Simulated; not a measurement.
# Ge2Au2Sc2, LDA with spin-orbit coupling: a self-consistent calculation at fixed positions

Program: an electronic-structure code (development build), plane waves with its own PAW datasets. The cell is a known structure type with other elements put in, then strained and with its atoms displaced. It was generated, and needn't be a real material.

## Input

Lengths are in Å, energies in eV and positions fractional. Keys for the starting density, mixing and convergence are left out.

```yaml
crystal:
  lattice:
    - [2.047012, 3.864377, -0.093624]
    - [-2.129682, 3.912107, -0.061623]
    - [-0.053033, -0.148545, 7.096811]
  atoms:
    - { symbol: Ge, position: [0.329751, 0.359676, 0.839623] }
    - { symbol: Ge, position: [0.682628, 0.671081, 0.307281] }
    - { symbol: Au, position: [0.278216, 0.329911, 0.268743] }
    - { symbol: Au, position: [0.640533, 0.743037, 0.753313] }
    - { symbol: Sc, position: [0.014447, 0.955048, 0.030994] }
    - { symbol: Sc, position: [0.994288, 0.001582, 0.540816] }
kpoints:
  mp_grid: { grid: [5, 5, 3], shift: [0.5, 0.5, 0.0] }
magnetization:
  noncollinear: true
  spin_orbit: true
scf:
  occupations: { method: fermi_dirac, width: 0.0931 }
hamiltonian:
  pseudopotentials: { kind: paw_fr }
  xc: lda
basis:
  ecutwfc: 420
```

## Result

- Free energy: -38415.2064 eV per cell, -6402.5344 eV per atom (its zero depends on the PAW datasets)
- Energy extrapolated to zero smearing: -38415.1727 eV per cell
- Valence electrons: 88
- k-points at the start of the run: 38
- Spin: spinor wavefunctions, with every site's spin moment under 0.01 μB

Electrons near each atom are the smooth valence density's integral over a sphere (radii in Å: Ge 1.40, Au 1.40, Sc 1.40). The spheres may overlap, only waves up to 11 Å⁻¹ are summed, and the values aren't ionic charges.

| Atom | Electrons |
|---|---|
| Ge 1 | 13.22 |
| Ge 2 | 13.39 |
| Au 3 | 18.17 |
| Au 4 | 18.07 |
| Sc 5 | 9.56 |
| Sc 6 | 9.45 |

Long-wave Fourier components of the smooth valence density, as the integral over the cell of the density times exp(-iG·r), in electrons:

| h k l | d, Å | Re | Im |
|---|---|---|---|
| 0 0 1 | 7.092 | 0.82 | -0.46 |
| 1 1 0 | 3.885 | -17.1 | 2.59 |
| 0 1 0 | 3.713 | -4.77 | 4.90 |
| 1 0 0 | 3.644 | -6.01 | -2.94 |
| 0 0 2 | 3.546 | -25.8 | 13.9 |
| 1 1 -1 | 3.468 | 0.05 | 4.71 |
| 1 1 1 | 3.350 | 2.13 | 11.5 |
| 0 1 -1 | 3.297 | 6.96 | -8.90 |
| 1 0 -1 | 3.286 | 5.05 | -1.61 |
| 0 1 1 | 3.282 | -9.41 | 1.17 |
| 1 0 1 | 3.199 | -6.70 | -12.6 |
| 1 1 -2 | 2.674 | 34.9 | 17.3 |
| 1 0 -2 | 2.584 | 18.8 | 10.5 |
| 0 1 -2 | 2.572 | 17.0 | 10.6 |

This state isn't known to be the ground state.
